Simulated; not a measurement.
# Ru3Zr, PBE with spin-orbit coupling: a self-consistent calculation at fixed positions

Program: an electronic-structure code (development build), plane waves with its own PAW datasets. The cell is a known structure type with other elements put in, then strained and with its atoms displaced. It was generated, and needn't be a real material.

## Input

Lengths are in Å, energies in eV and positions fractional. Keys for the starting density, mixing and convergence are left out.

```yaml
crystal:
  lattice:
    - [3.819297, 0.021884, -0.039842]
    - [0.021884, 3.690559, -0.022472]
    - [-0.039842, -0.022472, 3.766842]
  atoms:
    - { symbol: Ru, position: [0.019138, 0.497442, 0.498264] }
    - { symbol: Ru, position: [0.479557, 0.986316, 0.48968] }
    - { symbol: Ru, position: [0.482389, 0.48628, 0.003334] }
    - { symbol: Zr, position: [0.010355, 0.994852, 0.016329] }
kpoints:
  mp_grid: { grid: [5, 5, 5], shift: [0.0, 0.0, 0.5] }
magnetization:
  noncollinear: true
  spin_orbit: true
scf:
  occupations: { method: fermi_dirac }
hamiltonian:
  pseudopotentials: { kind: paw_fr }
  xc: pbe
basis:
  ecutwfc: 420
```

## Result

- Free energy: -21824.5082 eV per cell, -5456.1271 eV per atom (its zero depends on the PAW datasets)
- Energy extrapolated to zero smearing: -21824.4408 eV per cell
- Valence electrons: 60
- k-points at the start of the run: 63
- Spin: spinor wavefunctions, with every site's spin moment under 0.01 μB

Electrons near each atom are the smooth valence density's integral over a sphere (radii in Å: Ru 1.40, Zr 1.40). The spheres may overlap, only waves up to 11 Å⁻¹ are summed, and the values aren't ionic charges.

| Atom | Electrons |
|---|---|
| Ru 1 | 15.76 |
| Ru 2 | 15.75 |
| Ru 3 | 15.75 |
| Zr 4 | 10.90 |

Long-wave Fourier components of the smooth valence density, as its integral over the cell times exp(-iG·r), in electrons:

| h k l | d, Å | Re | Im |
|---|---|---|---|
| 1 0 0 | 3.818 | -3.88 | -4.69 |
| 0 0 1 | 3.766 | -3.95 | -1.91 |
| 0 1 0 | 3.690 | -3.93 | 0.05 |
| 1 0 -1 | 2.710 | -3.37 | 0.76 |
| 1 1 0 | 2.669 | -3.39 | 0.57 |
| 1 0 1 | 2.654 | -3.61 | 0.95 |
| 0 1 -1 | 2.651 | -3.45 | -0.36 |
| 1 -1 0 | 2.639 | -3.38 | 0.51 |
| 0 1 1 | 2.620 | -3.33 | -1.96 |
| 1 1 -1 | 2.202 | 23.7 | 1.95 |
| 1 -1 -1 | 2.167 | 23.3 | -0.79 |
| 1 -1 1 | 2.155 | 23.0 | -0.81 |
| 1 1 1 | 2.154 | 22.7 | 1.84 |
| 2 0 0 | 1.909 | 18.2 | 0.85 |

This state isn't known to be the ground state.
